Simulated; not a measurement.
# Ag2Fe2S4, r2SCAN +U: a self-consistent calculation at fixed positions

Program: an electronic-structure code (development build), plane waves with its own PAW datasets. The cell is strained, with displaced atoms. It was generated, and needn't be a real material.

## Input

Lengths are in Å, energies in eV and positions fractional. Keys for the starting density, mixing and convergence are left out.

```yaml
crystal:
  lattice:
    - [-0.008293, 5.21515, 0.00042]
    - [5.218797, -0.008293, -0.013833]
    - [2.619052, 2.603009, -5.233993]
  atoms:
    - { symbol: Ag, position: [0.031801, 0.990673, 0.983766] }
    - { symbol: Ag, position: [0.72577, 0.237787, 0.51581] }
    - { symbol: Fe, position: [0.477296, 0.475277, 0.005156] }
    - { symbol: Fe, position: [0.220759, 0.721528, 0.506616] }
    - { symbol: S, position: [0.38868, 0.416267, 0.735826] }
    - { symbol: S, position: [0.583226, 0.130581, 0.241562] }
    - { symbol: S, position: [0.861591, 0.848224, 0.750859] }
    - { symbol: S, position: [0.161064, 0.63805, 0.235719] }
kpoints:
  mp_grid: { grid: [4, 4, 4], shift: [0.0, 0.5, 0.5] }
magnetization:
  spin_polarized: true
scf:
  occupations: { method: fermi_dirac }
hamiltonian:
  pseudopotentials: { kind: paw }
  xc: r2scan
  hubbard:
    projectors: all-electron-ortho-atomic
    sites: [{ species: Fe, l: d, u_eff: 4.54 }]
basis:
  ecutwfc: 500
```

## Result

- Free energy: -27800.0319 eV per cell, -3475.0040 eV per atom (its zero depends on the PAW datasets)
- Energy extrapolated to zero smearing: -27800.0313 eV per cell
- Valence electrons: 94
- k-points at the start of the run: 32
- Spin: collinear
- Total spin moment of the cell: about 0.0 μB

Electrons near each atom are the smooth valence density's integral over a sphere (radii in Å: Ag 1.40, Fe 1.40, S 1.32). The spheres may overlap, only waves up to 11 Å⁻¹ are summed, and the values aren't ionic charges. The spin moments are the program's own, from other spheres that don't overlap.

| Atom | Electrons | Spin moment, μB |
|---|---|---|
| Ag 1 | 18.41 | 0.00 |
| Ag 2 | 18.42 | 0.00 |
| Fe 3 | 16.08 | 3.43 |
| Fe 4 | 15.88 | -3.48 |
| S 5 | 5.91 | 0.00 |
| S 6 | 5.67 | 0.02 |
| S 7 | 5.72 | 0.00 |
| S 8 | 5.86 | -0.01 |

Long-wave Fourier components of the smooth valence density, as its integral over the cell times exp(-iG·r), in electrons:

| h k l | d, Å | Re | Im |
|---|---|---|---|
| 0 0 1 | 5.227 | 0.29 | 3.41 |
| 0 1 1 | 4.679 | 3.39 | 2.26 |
| 1 0 0 | 4.667 | 0.19 | -3.70 |
| 1 0 1 | 4.666 | -0.50 | -4.41 |
| 0 1 0 | 4.659 | 0.16 | -2.13 |
| 1 -1 0 | 3.695 | -0.30 | -5.20 |
| 1 1 1 | 3.683 | 0.33 | -2.83 |
| 1 -1 -1 | 3.023 | 47.0 | -12.1 |
| 1 1 2 | 3.016 | 47.8 | -3.52 |
| 1 -1 1 | 3.012 | 46.4 | 7.18 |
| 1 1 0 | 3.006 | 46.6 | 18.6 |
| 0 1 2 | 2.905 | -1.13 | 0.52 |
| 1 0 -1 | 2.898 | 2.85 | -7.30 |
| 1 0 2 | 2.897 | 3.65 | 1.48 |

This state isn't known to be the ground state.
